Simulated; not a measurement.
# LiP2Ir2, PBE: a self-consistent calculation at fixed positions

Program: an electronic-structure code (development build), plane waves with its own PAW datasets. The cell is a known structure type with other elements put in, then strained and with its atoms displaced. It was generated, and needn't be a real material.

## Input

Lengths are in Å, energies in eV and positions fractional. Keys for the starting density, mixing and convergence are left out.

```yaml
crystal:
  lattice:
    - [-0.037555, 3.888776, -0.008453]
    - [3.895653, -0.037555, -0.014045]
    - [1.946217, 1.935943, -4.725618]
  atoms:
    - { symbol: Li, position: [0.015928, 0.02593, 0.985845] }
    - { symbol: P, position: [0.378321, 0.389311, 0.239688] }
    - { symbol: P, position: [0.614961, 0.619131, 0.764552] }
    - { symbol: Ir, position: [0.751756, 0.239585, 0.499673] }
    - { symbol: Ir, position: [0.262567, 0.755024, 0.478536] }
kpoints:
  mp_grid: { grid: [5, 5, 4], shift: [0.0, 0.0, 0.5] }
magnetization:
  spin_polarized: false
scf:
  occupations: { method: fermi_dirac }
  lower_state_search: "off"
hamiltonian:
  pseudopotentials: { kind: paw }
  xc: pbe
basis:
  ecutwfc: 420
```

## Result

- Free energy: -25589.2836 eV per cell, -5117.8567 eV per atom (its zero depends on the PAW datasets)
- Energy extrapolated to zero smearing: -25589.2644 eV per cell
- Valence electrons: 47
- k-points at the start of the run: 50
- Spin: not polarised

Electrons near each atom are the smooth valence density's integral over a sphere (radii in Å: Li 1.40, P 1.39, Ir 1.40). The spheres may overlap, only waves up to 11 Å⁻¹ are summed, and the values aren't ionic charges.

| Atom | Electrons |
|---|---|
| Li 1 | 2.66 |
| P 2 | 5.71 |
| P 3 | 5.40 |
| Ir 4 | 16.52 |
| Ir 5 | 16.53 |

Long-wave Fourier components of the smooth valence density, as its integral over the cell times exp(-iG·r), in electrons:

| h k l | d, Å | Re | Im |
|---|---|---|---|
| 0 0 1 | 4.714 | -24.0 | -1.66 |
| 0 1 1 | 3.609 | -1.02 | 0.02 |
| 1 0 1 | 3.600 | -2.28 | -0.07 |
| 0 1 0 | 3.591 | -0.47 | -0.22 |
| 1 0 0 | 3.589 | -2.32 | -0.24 |
| 1 -1 0 | 2.779 | -13.8 | 1.43 |
| 1 1 1 | 2.726 | -13.6 | -1.11 |
| 0 1 2 | 2.455 | 1.60 | -0.26 |
| 1 0 2 | 2.450 | 4.43 | 0.27 |
| 1 0 -1 | 2.439 | 4.38 | -0.45 |
| 0 1 -1 | 2.437 | 0.96 | -0.34 |
| 1 -1 -1 | 2.396 | 16.8 | -2.03 |
| 1 -1 1 | 2.392 | 16.9 | 0.33 |
| 1 1 2 | 2.368 | 16.5 | 1.49 |

This state isn't known to be the ground state.
